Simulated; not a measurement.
# LiMn, a composed functional: a self-consistent calculation at fixed positions

Program: an electronic-structure code (development build), plane waves with its own PAW datasets. The cell is a known structure type with other elements put in, at an estimated volume. It was generated, and needn't be a real material.

## Input

Lengths are in Å, energies in eV and positions fractional. Keys for the starting density, mixing and convergence are left out.

```yaml
crystal:
  lattice:
    - [0.0, 2.070488, 2.070488]
    - [2.070488, 0.0, 2.070488]
    - [2.070488, 2.070488, 0.0]
  atoms:
    - { symbol: Li, position: [0.0, 0.0, 0.0] }
    - { symbol: Mn, position: [0.5, 0.5, 0.5] }
kpoints:
  mp_grid: { grid: [5, 5, 5], shift: [0, 0, 0] }
magnetization:
  spin_polarized: false
scf:
  occupations: { method: methfessel_paxton, width: 0.0742 }
hamiltonian:
  pseudopotentials: { kind: paw }
  xc: { exchange: pbe, correlation: pbe, exx: { coeff: 0.423 } }
basis:
  ecutwfc: 420
```

## Result

The hybrid ran on the mesh above. Its free energy and density were then corrected to a 7×7×7 mesh, by adding the change that a PBE run showed between the two meshes.

- Free energy: -4097.5869 eV per cell, -2048.7934 eV per atom (its zero depends on the PAW datasets)
- Valence electrons: 18
- k-points at the start of the run: 10
- Spin: not polarised

Electrons near each atom are the smooth valence density's integral over a sphere (radii in Å: Li 1.40, Mn 1.40). The spheres may overlap, only waves up to 11 Å⁻¹ are summed, and the values aren't ionic charges.

| Atom | Electrons |
|---|---|
| Li 1 | 5.35 |
| Mn 2 | 14.73 |

Long-wave Fourier components of the smooth valence density, as its integral over the cell times exp(-iG·r), in electrons:

| h k l | d, Å | Re | Im |
|---|---|---|---|
| 0 0 1 | 2.391 | -7.10 | 0.00 |
| 0 1 0 | 2.391 | -7.10 | 0.00 |
| 1 0 0 | 2.391 | -7.10 | 0.00 |
| 1 1 1 | 2.391 | -7.10 | 0.00 |
| 0 1 1 | 2.071 | 9.19 | 0.00 |
| 1 0 1 | 2.071 | 9.19 | 0.00 |
| 1 1 0 | 2.071 | 9.19 | 0.00 |
| 0 1 -1 | 1.464 | 6.19 | 0.00 |
| 1 0 -1 | 1.464 | 6.19 | 0.00 |
| 1 1 2 | 1.464 | 6.19 | 0.00 |
| 1 2 1 | 1.464 | 6.19 | 0.00 |
| 1 -1 0 | 1.464 | 6.19 | 0.00 |
| 2 1 1 | 1.464 | 6.19 | 0.00 |
| 0 1 2 | 1.249 | -2.76 | 0.00 |

A later search on this cell and these settings reached a state 15 meV per atom lower, so the state above isn't the ground state.
